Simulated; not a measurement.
# Cu2CdHg3Ti2, PBE with spin-orbit coupling: a self-consistent calculation at fixed positions

Program: an electronic-structure code (development build), plane waves with its own PAW datasets. The cell is a crystal's, with a point defect. It was generated, and needn't be a real material.

## Input

Lengths are in Å, energies in eV and positions fractional. Keys for the starting density, mixing and convergence are left out.

```yaml
crystal:
  lattice:
    - [-3.117239, -0.090625, 3.116226]
    - [3.070117, 0.021504, 3.069104]
    - [0.112129, 6.236956, -0.069121]
  atoms:
    - { symbol: Cu, position: [0.033061, 0.980006, 0.486657] }
    - { symbol: Cu, position: [0.520564, 0.496027, 0.999025] }
    - { symbol: Cd, position: [0.986002, 0.499553, 0.735218] }
    - { symbol: Hg, position: [0.498983, 0.986101, 0.254206] }
    - { symbol: Hg, position: [0.965812, 0.987039, 0.991517] }
    - { symbol: Hg, position: [0.50237, 0.485191, 0.503426] }
    - { symbol: Ti, position: [0.980192, 0.476511, 0.250034] }
    - { symbol: Ti, position: [0.491784, 0.015938, 0.739843] }
kpoints:
  mp_grid: { grid: [4, 4, 3], shift: [0.5, 0.5, 0.0] }
magnetization:
  noncollinear: true
  spin_orbit: true
scf:
  occupations: { method: fermi_dirac, width: 0.1148 }
hamiltonian:
  pseudopotentials: { kind: paw_fr }
  xc: pbe
basis:
  ecutwfc: 420
```

## Result

- Free energy: -68067.2662 eV per cell, -8508.4083 eV per atom (its zero depends on the PAW datasets)
- Energy extrapolated to zero smearing: -68067.1876 eV per cell
- Valence electrons: 142
- k-points at the start of the run: 24
- Spin: spinor wavefunctions, with every site's spin moment under 0.01 μB

Electrons near each atom are the smooth valence density's integral over a sphere (radii in Å: Cu 1.40, Cd 1.40, Hg 1.40, Ti 1.40). The spheres may overlap, only waves up to 11 Å⁻¹ are summed, and the values aren't ionic charges.

| Atom | Electrons |
|---|---|
| Cu 1 | 18.85 |
| Cu 2 | 18.75 |
| Cd 3 | 19.19 |
| Hg 4 | 18.99 |
| Hg 5 | 19.05 |
| Hg 6 | 19.15 |
| Ti 7 | 11.06 |
| Ti 8 | 11.11 |

Long-wave Fourier components of the smooth valence density, as its integral over the cell times exp(-iG·r), in electrons:

| h k l | d, Å | Re | Im |
|---|---|---|---|
| 0 0 1 | 6.233 | -2.76 | 0.16 |
| 1 0 0 | 4.405 | -0.15 | 4.34 |
| 0 1 0 | 4.341 | -0.67 | 0.51 |
| 1 0 -1 | 3.669 | -2.70 | -3.68 |
| 0 1 1 | 3.579 | -1.36 | -13.4 |
| 0 1 -1 | 3.546 | -3.49 | 13.6 |
| 1 0 1 | 3.530 | -3.71 | 19.4 |
| 0 0 2 | 3.116 | 13.7 | 0.64 |
| 1 -1 0 | 3.092 | 12.7 | -7.93 |
| 1 1 0 | 3.092 | 13.4 | -2.12 |
| 1 -1 -1 | 2.810 | -0.26 | 6.50 |
| 1 1 -1 | 2.794 | 3.92 | 3.80 |
| 1 1 1 | 2.746 | -0.94 | 0.75 |
| 1 -1 1 | 2.731 | 5.24 | 4.19 |

This state isn't known to be the ground state.
